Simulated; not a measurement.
# La4Fe4As4O4, PBE: a self-consistent calculation at fixed positions

Program: an electronic-structure code (development build), plane waves with its own PAW datasets. The cell matches entry 4107570 of the Crystallography Open Database, at 1.038 times its volume per atom.

## Input

Lengths are in Å, energies in eV and positions fractional. Keys for the starting density, mixing and convergence are left out.

```yaml
crystal:
  lattice:
    - [4.08530559, 0.0, 0.0]
    - [0.0, 8.17061119, 0.0]
    - [0.0, 0.0, 8.84915178]
  atoms:
    - { symbol: La, position: [0.25, 0.125, 0.14154] }
    - { symbol: La, position: [0.25, 0.625, 0.14154] }
    - { symbol: La, position: [0.75, 0.375, 0.85846] }
    - { symbol: La, position: [0.75, 0.875, 0.85846] }
    - { symbol: Fe, position: [0.75, 0.125, 0.5] }
    - { symbol: Fe, position: [0.75, 0.625, 0.5] }
    - { symbol: Fe, position: [0.25, 0.375, 0.5] }
    - { symbol: Fe, position: [0.25, 0.875, 0.5] }
    - { symbol: As, position: [0.25, 0.125, 0.6512] }
    - { symbol: As, position: [0.25, 0.625, 0.6512] }
    - { symbol: As, position: [0.75, 0.375, 0.3488] }
    - { symbol: As, position: [0.75, 0.875, 0.3488] }
    - { symbol: O, position: [0.75, 0.125, 0.0] }
    - { symbol: O, position: [0.75, 0.625, 0.0] }
    - { symbol: O, position: [0.25, 0.375, 0.0] }
    - { symbol: O, position: [0.25, 0.875, 0.0] }
kpoints:
  mp_grid: { grid: [5, 3, 2], shift: [0.0, 0.5, 0.5] }
magnetization:
  spin_polarized: true
scf:
  occupations: { method: cold, width: 0.0574 }
hamiltonian:
  pseudopotentials: { kind: paw }
  xc: pbe
basis:
  ecutwfc: 420
```

## Result

- Free energy: -64635.3424 eV per cell, -4039.7089 eV per atom (its zero depends on the PAW datasets)
- Energy extrapolated to zero smearing: -64635.3449 eV per cell
- Valence electrons: 192
- k-points at the start of the run: 15 (the crystal's symmetry wasn't imposed)
- Spin: collinear
- Total spin moment of the cell: about 0.0 μB

Electrons near each atom are the smooth valence density's integral over a sphere (radii in Å: La 1.40, Fe 1.40, As 1.40, O 0.95). The spheres may overlap, only waves up to 11 Å⁻¹ are summed, and the values aren't ionic charges. The spin moments are the program's own, from other spheres that don't overlap.

| Atom | Electrons | Spin moment, μB |
|---|---|---|
| La 1 | 8.26 | 0.00 |
| La 2 | 8.26 | 0.00 |
| La 3 | 8.26 | 0.00 |
| La 4 | 8.26 | 0.00 |
| Fe 5 | 15.64 | 2.08 |
| Fe 6 | 15.64 | 2.08 |
| Fe 7 | 15.64 | -2.08 |
| Fe 8 | 15.64 | -2.08 |
| As 9 | 14.28 | 0.00 |
| As 10 | 14.28 | 0.00 |
| As 11 | 14.28 | 0.00 |
| As 12 | 14.28 | 0.00 |
| O 13 | 5.70 | -0.01 |
| O 14 | 5.70 | -0.01 |
| O 15 | 5.70 | 0.01 |
| O 16 | 5.70 | 0.01 |

Long-wave Fourier components of the smooth valence density, as its integral over the cell times exp(-iG·r), in electrons:

| h k l | d, Å | Re | Im |
|---|---|---|---|
| 0 0 1 | 8.849 | -46.8 | 0.00 |
| 0 0 2 | 4.425 | 54.4 | 0.00 |
| 0 2 1 | 3.709 | 20.1 | 0.00 |
| 0 2 -1 | 3.709 | -20.1 | 0.00 |
| 1 0 1 | 3.709 | 20.1 | 0.00 |
| 1 0 -1 | 3.709 | -20.1 | 0.00 |
| 0 2 2 | 3.002 | -53.9 | 0.00 |
| 0 2 -2 | 3.002 | 53.9 | 0.00 |
| 1 0 2 | 3.002 | -53.9 | 0.00 |
| 1 0 -2 | 3.002 | 53.9 | 0.00 |
| 0 0 3 | 2.950 | -2.87 | 0.00 |
| 1 2 0 | 2.889 | 8.04 | 0.00 |
| 1 -2 0 | 2.889 | -8.04 | 0.00 |
| 1 2 1 | 2.746 | -12.8 | 0.00 |

This state isn't known to be the ground state.
